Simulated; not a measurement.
# Nb2Ge2As2, a composed functional: a self-consistent calculation at fixed positions

Program: an electronic-structure code (development build), plane waves with its own PAW datasets. The cell is a known structure type with other elements put in, then strained and with its atoms displaced. It was generated, and needn't be a real material.

## Input

Lengths are in Å, energies in eV and positions fractional. Keys for the starting density, mixing and convergence are left out.

```yaml
crystal:
  lattice:
    - [3.622805, 0.063626, 0.042523]
    - [0.063626, 3.60349, 0.007567]
    - [0.094342, 0.016787, 7.852492]
  atoms:
    - { symbol: Nb, position: [0.228377, 0.249169, 0.257275] }
    - { symbol: Nb, position: [0.758719, 0.730363, 0.760825] }
    - { symbol: Ge, position: [0.729787, 0.226571, 0.006785] }
    - { symbol: Ge, position: [0.202286, 0.797911, 0.007288] }
    - { symbol: As, position: [0.247002, 0.181983, 0.616725] }
    - { symbol: As, position: [0.722922, 0.784917, 0.401135] }
kpoints:
  mp_grid: { grid: [5, 5, 3], shift: [0.5, 0.0, 0.5] }
magnetization:
  spin_polarized: false
scf:
  occupations: { method: fermi_dirac }
  lower_state_search: "off"
hamiltonian:
  pseudopotentials: { kind: paw }
  xc:
    exchange: { pbe: { weight: 1.0, kappa: 1.135, mu: 0.2037 } }
    correlation: { pbe: { weight: 1.0, beta: 0.0842 } }
basis:
  ecutwfc: 420
```

## Result

- Free energy: -27350.2829 eV per cell, -4558.3805 eV per atom (its zero depends on the PAW datasets)
- Energy extrapolated to zero smearing: -27350.2573 eV per cell
- Valence electrons: 84
- k-points at the start of the run: 38
- Spin: not polarised

Electrons near each atom are the smooth valence density's integral over a sphere (radii in Å: Nb 1.40, Ge 1.40, As 1.40). The spheres may overlap, only waves up to 11 Å⁻¹ are summed, and the values aren't ionic charges.

| Atom | Electrons |
|---|---|
| Nb 1 | 11.43 |
| Nb 2 | 11.46 |
| Ge 3 | 13.51 |
| Ge 4 | 13.52 |
| As 5 | 14.12 |
| As 6 | 14.10 |

Long-wave Fourier components of the smooth valence density, as its integral over the cell times exp(-iG·r), in electrons:

| h k l | d, Å | Re | Im |
|---|---|---|---|
| 0 0 1 | 7.851 | 4.65 | 0.05 |
| 0 0 2 | 3.925 | 9.69 | -0.54 |
| 1 0 0 | 3.620 | 1.68 | 0.30 |
| 0 1 0 | 3.602 | 10.8 | 0.32 |
| 1 0 1 | 3.318 | 1.32 | 1.12 |
| 0 1 1 | 3.278 | -3.00 | -0.31 |
| 0 1 -1 | 3.269 | 1.58 | -1.19 |
| 1 0 -1 | 3.259 | 4.56 | 0.08 |
| 1 0 2 | 2.693 | -18.4 | 0.64 |
| 0 1 2 | 2.659 | -11.5 | -0.58 |
| 0 1 -2 | 2.649 | 22.7 | 4.14 |
| 1 0 -2 | 2.631 | 17.9 | 3.93 |
| 0 0 3 | 2.617 | 25.1 | -3.62 |
| 1 1 0 | 2.599 | -11.1 | -2.24 |

This state isn't known to be the ground state.
